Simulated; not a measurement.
# H2O4In2, Hartree-Fock: a self-consistent calculation at fixed positions

Program: an electronic-structure code (development build), plane waves with its own PAW datasets. The cell is strained, with displaced atoms. It was generated, and needn't be a real material.

## Input

Lengths are in Å, energies in eV and positions fractional. Keys for the starting density, mixing and convergence are left out.

```yaml
crystal:
  lattice:
    - [5.083822, -0.046601, 0.033719]
    - [-0.040399, 4.496818, 0.028067]
    - [0.020962, 0.020127, 3.264478]
  atoms:
    - { symbol: H, position: [0.516743, 0.207819, 0.017472] }
    - { symbol: H, position: [0.007682, 0.784932, 0.511593] }
    - { symbol: O, position: [0.634933, 0.017647, 0.002475] }
    - { symbol: O, position: [0.139846, 0.984224, 0.509147] }
    - { symbol: O, position: [0.35274, 0.475439, 0.997365] }
    - { symbol: O, position: [0.856756, 0.529334, 0.48095] }
    - { symbol: In, position: [0.995533, 0.249926, 0.008568] }
    - { symbol: In, position: [0.499587, 0.72452, 0.515403] }
kpoints:
  mp_grid: { grid: [2, 3, 4], shift: [0, 0, 0] }
magnetization:
  spin_polarized: false
scf:
  occupations: { method: fermi_dirac, width: 0.037 }
hamiltonian:
  pseudopotentials: { kind: paw }
  xc: hf
basis:
  ecutwfc: 420
```

## Result

The hybrid ran on the mesh above. Its free energy and density were then corrected to a 4×4×6 mesh, by adding the change that a PBE run showed between the two meshes.

- Free energy: -13348.5525 eV per cell, -1668.5691 eV per atom (its zero depends on the PAW datasets)
- Valence electrons: 52
- k-points at the start of the run: 14
- Spin: not polarised

Electrons near each atom are the smooth valence density's integral over a sphere (radii in Å: H 0.66, O 0.95, In 1.40). The spheres may overlap, only waves up to 11 Å⁻¹ are summed, and the values aren't ionic charges.

| Atom | Electrons |
|---|---|
| H 1 | 0.90 |
| H 2 | 0.84 |
| O 3 | 6.00 |
| O 4 | 5.97 |
| O 5 | 5.93 |
| O 6 | 5.92 |
| In 7 | 11.63 |
| In 8 | 11.66 |

Long-wave Fourier components of the smooth valence density, as the integral over the cell of the density times exp(-iG·r), in electrons:

| h k l | d, Å | Re | Im |
|---|---|---|---|
| 1 0 0 | 5.083 | -0.01 | 0.08 |
| 0 1 0 | 4.496 | -1.23 | -0.02 |
| 1 -1 0 | 3.399 | 1.29 | 13.6 |
| 1 1 0 | 3.337 | 0.91 | -13.4 |
| 0 0 1 | 3.264 | 0.07 | 0.02 |
| 1 0 1 | 2.763 | 2.80 | -1.18 |
| 1 0 -1 | 2.730 | 1.30 | 1.10 |
| 0 1 1 | 2.657 | 0.04 | -16.1 |
| 0 1 -1 | 2.626 | 2.01 | -16.9 |
| 2 0 0 | 2.541 | 10.5 | 0.14 |
| 1 -1 -1 | 2.355 | -1.27 | 11.3 |
| 1 1 1 | 2.355 | -1.07 | 12.2 |
| 1 -1 1 | 2.353 | -2.24 | 12.3 |
| 1 1 -1 | 2.313 | -1.27 | 10.7 |

This state isn't known to be the ground state.
